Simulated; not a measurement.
# Co2Li2O4, a composed functional: a self-consistent calculation at fixed positions

Program: an electronic-structure code (development build), plane waves with its own PAW datasets. The cell is a known structure type with other elements put in, at an estimated volume. It was generated, and needn't be a real material.

## Input

Lengths are in Å, energies in eV and positions fractional. Keys for the starting density, mixing and convergence are left out.

```yaml
crystal:
  lattice:
    - [1.480428, 0.854727, 4.673319]
    - [4.441284, -0.854727, -4.673319]
    - [1.480428, -2.56418, 0.0]
  atoms:
    - { symbol: Co, position: [0.0, 0.0, 0.0], spin: 3.0 }
    - { symbol: Co, position: [0.5, 0.5, 0.0], spin: 3.0 }
    - { symbol: Li, position: [0.0, 0.5, 0.5], spin: 0.0 }
    - { symbol: Li, position: [0.5, 0.0, 0.5], spin: 0.0 }
    - { symbol: O, position: [0.0, 0.25, 0.25], spin: 0.0 }
    - { symbol: O, position: [0.5, 0.75, 0.25], spin: 0.0 }
    - { symbol: O, position: [0.0, 0.75, 0.75], spin: 0.0 }
    - { symbol: O, position: [0.5, 0.25, 0.75], spin: 0.0 }
kpoints:
  mp_grid: { grid: [4, 4, 7], shift: [0.5, 0.5, 0.5] }
magnetization:
  spin_polarized: true
scf:
  occupations: { method: cold, width: 0.0333 }
hamiltonian:
  pseudopotentials: { kind: paw }
  xc: { exchange: r2scan, correlation: pbe }
basis:
  ecutwfc: 500
```

## Result

- Free energy: -12949.0134 eV per cell, -1618.6267 eV per atom (its zero depends on the PAW datasets)
- Energy extrapolated to zero smearing: -12949.0134 eV per cell
- Valence electrons: 64
- k-points at the start of the run: 56 (the crystal's symmetry wasn't imposed)
- Spin: collinear, with every site's spin moment under 0.01 μB

Electrons near each atom are the smooth valence density's integral over a sphere (radii in Å: Co 1.39, Li 1.40, O 0.95). The spheres may overlap, only waves up to 11 Å⁻¹ are summed, and the values aren't ionic charges.

| Atom | Electrons |
|---|---|
| Co 1 | 16.71 |
| Co 2 | 16.71 |
| Li 3 | 3.48 |
| Li 4 | 3.48 |
| O 5 | 5.66 |
| O 6 | 5.66 |
| O 7 | 5.66 |
| O 8 | 5.66 |

Long-wave Fourier components of the smooth valence density, as its integral over the cell times exp(-iG·r), in electrons:

| h k l | d, Å | Re | Im |
|---|---|---|---|
| 1 -1 0 | 4.673 | 24.5 | 0.00 |
| 0 0 1 | 2.522 | 19.2 | 0.00 |
| 1 1 0 | 2.522 | 19.2 | 0.00 |
| 0 2 1 | 2.522 | 19.2 | 0.00 |
| 1 -1 -1 | 2.408 | 10.2 | 0.00 |
| 0 2 0 | 2.408 | 10.2 | 0.00 |
| 1 1 1 | 2.408 | 10.2 | 0.00 |
| 2 -2 0 | 2.337 | 10.3 | 0.00 |
| 1 -1 1 | 2.070 | 35.2 | 0.00 |
| 1 -3 -1 | 2.070 | 35.2 | 0.00 |
| 2 0 0 | 2.070 | 35.3 | 0.00 |
| 2 -2 -1 | 1.892 | 15.4 | 0.00 |
| 1 -3 0 | 1.892 | 15.4 | 0.00 |
| 2 0 1 | 1.892 | 15.4 | 0.00 |

This state isn't known to be the ground state.
